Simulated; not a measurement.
# Rh6Sm2B2, r2SCAN: a self-consistent calculation at fixed positions

Program: an electronic-structure code (development build), plane waves with its own PAW datasets. The cell matches entry 1511314 of the Crystallography Open Database, at 0.978 times its volume per atom.

## Input

Lengths are in Å, energies in eV and positions fractional. Keys for the starting density, mixing and convergence are left out.

```yaml
crystal:
  lattice:
    - [4.16386557, 4.16386557, 0.0]
    - [0.0, 4.16386557, 4.16386557]
    - [4.16386557, 0.0, 4.16386557]
  atoms:
    - { symbol: Rh, position: [0.0, 0.5, 0.0], spin: 1.0 }
    - { symbol: Rh, position: [0.5, 0.0, 0.5], spin: 1.0 }
    - { symbol: Rh, position: [0.0, 0.0, 0.5], spin: 1.0 }
    - { symbol: Rh, position: [0.5, 0.5, 0.0], spin: 1.0 }
    - { symbol: Rh, position: [0.0, 0.5, 0.5], spin: 1.0 }
    - { symbol: Rh, position: [0.5, 0.0, 0.0], spin: 1.0 }
    - { symbol: Sm, position: [0.0, 0.0, 0.0], spin: 5.0 }
    - { symbol: Sm, position: [0.5, 0.5, 0.5], spin: 5.0 }
    - { symbol: B, position: [0.25, 0.25, 0.25] }
    - { symbol: B, position: [0.75, 0.75, 0.75] }
kpoints:
  mp_grid: { grid: [4, 4, 4], shift: [0.0, 0.0, 0.0] }
magnetization:
  spin_polarized: true
scf:
  occupations: { method: gaussian, width: 0.0902 }
hamiltonian:
  pseudopotentials: { kind: paw }
  xc: r2scan
basis:
  ecutwfc: 500
```

## Result

- Free energy: -55327.5704 eV per cell, -5532.7570 eV per atom (its zero depends on the PAW datasets)
- Energy extrapolated to zero smearing: -55327.5597 eV per cell
- Valence electrons: 140
- k-points at the start of the run: 36 (the crystal's symmetry wasn't imposed)
- Spin: collinear
- Total spin moment of the cell: about 9.5 μB

Electrons near each atom are the smooth valence density's integral over a sphere (radii in Å: Rh 1.40, Sm 1.40, B 1.15). The spheres may overlap, only waves up to 11 Å⁻¹ are summed, and the values aren't ionic charges. The spin moments are the program's own, from other spheres that don't overlap.

| Atom | Electrons | Spin moment, μB |
|---|---|---|
| Rh 1 | 16.55 | -0.18 |
| Rh 2 | 16.55 | -0.18 |
| Rh 3 | 16.55 | -0.19 |
| Rh 4 | 16.55 | -0.19 |
| Rh 5 | 16.55 | -0.18 |
| Rh 6 | 16.55 | -0.18 |
| Sm 7 | 13.84 | 5.19 |
| Sm 8 | 13.84 | 5.19 |
| B 9 | 3.47 | 0.01 |
| B 10 | 3.47 | 0.01 |

Long-wave Fourier components of the smooth valence density, as its integral over the cell times exp(-iG·r), in electrons:

| h k l | d, Å | Re | Im |
|---|---|---|---|
| 0 1 1 | 4.164 | -7.98 | 0.00 |
| 1 0 1 | 4.164 | -7.98 | 0.00 |
| 1 1 0 | 4.164 | -7.99 | 0.00 |
| 0 1 -1 | 2.944 | -1.59 | 0.00 |
| 1 0 -1 | 2.944 | -1.60 | 0.00 |
| 1 1 2 | 2.944 | -1.59 | 0.00 |
| 1 2 1 | 2.944 | -1.59 | 0.00 |
| 1 -1 0 | 2.944 | -1.59 | 0.00 |
| 2 1 1 | 2.944 | -1.60 | 0.00 |
| 0 0 2 | 2.404 | 63.0 | 0.00 |
| 0 2 0 | 2.404 | 63.0 | 0.00 |
| 2 0 0 | 2.404 | 63.0 | 0.00 |
| 2 2 2 | 2.404 | 63.0 | 0.00 |
| 0 2 2 | 2.082 | 54.3 | 0.00 |

This state isn't known to be the ground state. An open f shell has many self-consistent states, and a run often ends in a higher one.
